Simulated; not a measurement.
# Cu2Ce2Sn2, PBE: a self-consistent calculation at fixed positions

Program: an electronic-structure code (development build), plane waves with its own PAW datasets. The cell is strained, with displaced atoms. It was generated, and needn't be a real material.

## Input

Lengths are in Å, energies in eV and positions fractional. Keys for the starting density, mixing and convergence are left out.

```yaml
crystal:
  lattice:
    - [2.250497, 3.965953, 0.026037]
    - [-2.375933, 4.038374, 0.034848]
    - [-0.015122, 0.060325, 7.801355]
  atoms:
    - { symbol: Cu, position: [0.292462, 0.288964, 0.24846] }
    - { symbol: Cu, position: [0.60609, 0.664059, 0.7481] }
    - { symbol: Ce, position: [0.951348, 0.062805, 0.983256] }
    - { symbol: Ce, position: [0.023677, 0.963406, 0.519742] }
    - { symbol: Sn, position: [0.327246, 0.311201, 0.719263] }
    - { symbol: Sn, position: [0.727596, 0.681096, 0.296996] }
kpoints:
  mp_grid: { grid: [5, 5, 3], shift: [0.0, 0.0, 0.5] }
magnetization:
  spin_polarized: false
scf:
  occupations: { method: cold, width: 0.0223 }
  lower_state_search: "off"
hamiltonian:
  pseudopotentials: { kind: paw }
  xc: pbe
basis:
  ecutwfc: 420
```

## Result

- Free energy: -38451.1276 eV per cell, -6408.5213 eV per atom (its zero depends on the PAW datasets)
- Energy extrapolated to zero smearing: -38451.1268 eV per cell
- Valence electrons: 90
- k-points at the start of the run: 38
- Spin: not polarised

Electrons near each atom are the smooth valence density's integral over a sphere (radii in Å: Cu 1.40, Ce 1.40, Sn 1.40). The spheres may overlap, only waves up to 11 Å⁻¹ are summed, and the values aren't ionic charges.

| Atom | Electrons |
|---|---|
| Cu 1 | 18.56 |
| Cu 2 | 18.53 |
| Ce 3 | 9.28 |
| Ce 4 | 9.39 |
| Sn 5 | 12.49 |
| Sn 6 | 12.48 |

Long-wave Fourier components of the smooth valence density, as its integral over the cell times exp(-iG·r), in electrons:

| h k l | d, Å | Re | Im |
|---|---|---|---|
| 0 0 1 | 7.801 | -6.22 | 2.64 |
| 0 1 0 | 4.059 | -7.47 | -3.12 |
| 1 1 0 | 4.000 | -17.8 | -5.96 |
| 1 0 0 | 3.951 | -10.2 | -3.55 |
| 0 0 2 | 3.900 | -36.9 | 0.86 |
| 0 1 1 | 3.617 | -10.2 | -7.42 |
| 0 1 -1 | 3.585 | 13.3 | -2.10 |
| 1 1 1 | 3.582 | 14.6 | 14.0 |
| 1 1 -1 | 3.538 | -7.96 | -15.2 |
| 1 0 1 | 3.531 | -6.71 | -8.65 |
| 1 0 -1 | 3.518 | 8.91 | 11.0 |
| 0 1 2 | 2.828 | 17.5 | 1.17 |
| 1 1 2 | 2.814 | 36.2 | 3.53 |
| 0 1 -2 | 2.797 | 29.3 | 2.41 |

This state isn't known to be the ground state.
